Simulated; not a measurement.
# Cd2BiSbCa, r2SCAN: a self-consistent calculation at fixed positions

Program: an electronic-structure code (development build), plane waves with its own PAW datasets. The cell is a crystal's, with a point defect. It was generated, and needn't be a real material.

## Input

Lengths are in Å, energies in eV and positions fractional. Keys for the starting density, mixing and convergence are left out.

```yaml
crystal:
  lattice:
    - [2.36013, 4.005355, 0.012288]
    - [-2.316511, 3.980172, -0.01504]
    - [0.044658, -0.002596, 7.628556]
  atoms:
    - { symbol: Cd, position: [0.335516, 0.325699, 0.631164] }
    - { symbol: Cd, position: [0.663038, 0.681814, 0.368284] }
    - { symbol: Bi, position: [0.325107, 0.326908, 0.244943] }
    - { symbol: Sb, position: [0.676872, 0.6665, 0.757666] }
    - { symbol: Ca, position: [0.007735, 0.997158, 0.996226] }
kpoints:
  mp_grid: { grid: [5, 5, 3], shift: [0.5, 0.0, 0.0] }
magnetization:
  spin_polarized: false
scf:
  occupations: { method: fermi_dirac, width: 0.0791 }
  lower_state_search: "off"
hamiltonian:
  pseudopotentials: { kind: paw }
  xc: r2scan
basis:
  ecutwfc: 500
```

## Result

- Free energy: -37270.6455 eV per cell, -7454.1291 eV per atom (its zero depends on the PAW datasets)
- Energy extrapolated to zero smearing: -37270.6453 eV per cell
- Valence electrons: 80
- k-points at the start of the run: 38
- Spin: not polarised

Electrons near each atom are the smooth valence density's integral over a sphere (radii in Å: Cd 1.40, Bi 1.40, Sb 1.40, Ca 1.40). The spheres may overlap, only waves up to 11 Å⁻¹ are summed, and the values aren't ionic charges.

| Atom | Electrons |
|---|---|
| Cd 1 | 18.74 |
| Cd 2 | 18.77 |
| Bi 3 | 13.09 |
| Sb 4 | 13.26 |
| Ca 5 | 8.36 |

Long-wave Fourier components of the smooth valence density, as its integral over the cell times exp(-iG·r), in electrons:

| h k l | d, Å | Re | Im |
|---|---|---|---|
| 0 0 1 | 7.628 | -15.3 | 0.39 |
| 1 0 0 | 4.054 | -19.1 | 0.24 |
| 0 1 0 | 4.016 | -17.2 | 0.82 |
| 1 1 0 | 3.993 | -22.3 | -0.62 |
| 0 0 2 | 3.814 | -16.4 | 0.72 |
| 1 0 1 | 3.595 | 17.6 | -0.03 |
| 0 1 -1 | 3.569 | 12.2 | 1.13 |
| 1 0 -1 | 3.566 | 15.0 | -0.06 |
| 0 1 1 | 3.539 | 17.2 | -0.92 |
| 1 1 -1 | 3.538 | 19.0 | -0.92 |
| 1 1 1 | 3.536 | 14.5 | -0.30 |
| 1 0 2 | 2.792 | -9.69 | -1.30 |
| 0 1 -2 | 2.780 | 37.6 | -1.38 |
| 1 0 -2 | 2.765 | 36.0 | -1.32 |

This state isn't known to be the ground state.
